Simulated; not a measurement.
# SrO6GeTe, a composed functional: a self-consistent calculation at fixed positions

Program: an electronic-structure code (development build), plane waves with its own PAW datasets. The cell is strained, with displaced atoms. It was generated, and needn't be a real material.

## Input

Lengths are in Å, energies in eV and positions fractional. Keys for the starting density, mixing and convergence are left out.

```yaml
crystal:
  lattice:
    - [2.669274, 4.392727, 0.03023]
    - [-2.527016, 4.310594, 0.002791]
    - [0.02927, 0.020338, 5.390826]
  atoms:
    - { symbol: Sr, position: [0.004744, 0.994884, 0.992918] }
    - { symbol: O, position: [0.374524, 0.627337, 0.305014] }
    - { symbol: O, position: [0.991508, 0.369162, 0.308124] }
    - { symbol: O, position: [0.6274, 0.987471, 0.313572] }
    - { symbol: O, position: [0.986149, 0.625759, 0.692235] }
    - { symbol: O, position: [0.625065, 0.384772, 0.689236] }
    - { symbol: O, position: [0.382398, 0.001837, 0.6804] }
    - { symbol: Ge, position: [0.669932, 0.671657, 0.496958] }
    - { symbol: Te, position: [0.330469, 0.331903, 0.502506] }
kpoints:
  mp_grid: { grid: [4, 4, 4], shift: [0.0, 0.0, 0.0] }
magnetization:
  spin_polarized: false
scf:
  occupations: { method: fermi_dirac, width: 0.093 }
  lower_state_search: "off"
hamiltonian:
  pseudopotentials: { kind: paw }
  xc: { exchange: rpbe, correlation: pbe }
basis:
  ecutwfc: 420
```

## Result

- Free energy: -18255.9813 eV per cell, -2028.4424 eV per atom (its zero depends on the PAW datasets)
- Energy extrapolated to zero smearing: -18255.9813 eV per cell
- Valence electrons: 76
- k-points at the start of the run: 36
- Spin: not polarised

Electrons near each atom are the smooth valence density's integral over a sphere (radii in Å: Sr 1.40, O 0.95, Ge 1.40, Te 1.40). The spheres may overlap, only waves up to 11 Å⁻¹ are summed, and the values aren't ionic charges.

| Atom | Electrons |
|---|---|
| Sr 1 | 8.01 |
| O 2 | 5.79 |
| O 3 | 5.77 |
| O 4 | 5.85 |
| O 5 | 5.81 |
| O 6 | 5.80 |
| O 7 | 5.90 |
| Ge 8 | 14.78 |
| Te 9 | 15.43 |

Long-wave Fourier components of the smooth valence density, as the integral over the cell of the density times exp(-iG·r), in electrons:

| h k l | d, Å | Re | Im |
|---|---|---|---|
| 0 0 1 | 5.391 | -29.8 | 0.12 |
| 1 0 0 | 4.524 | -9.03 | 0.31 |
| 0 1 0 | 4.398 | -8.90 | 0.42 |
| 1 1 0 | 4.350 | -10.4 | -0.48 |
| 1 0 1 | 3.488 | 17.0 | -0.35 |
| 1 0 -1 | 3.443 | 17.1 | -0.66 |
| 0 1 -1 | 3.417 | 15.6 | 0.09 |
| 0 1 1 | 3.399 | 16.3 | -0.15 |
| 1 1 1 | 3.397 | 17.3 | 0.10 |
| 1 1 -1 | 3.373 | 18.4 | 0.68 |
| 0 0 2 | 2.695 | 3.27 | 0.02 |
| 1 -1 0 | 2.597 | 9.69 | -0.02 |
| 2 1 0 | 2.567 | 9.76 | -1.09 |
| 1 2 0 | 2.498 | 7.72 | -0.12 |

This state isn't known to be the ground state.
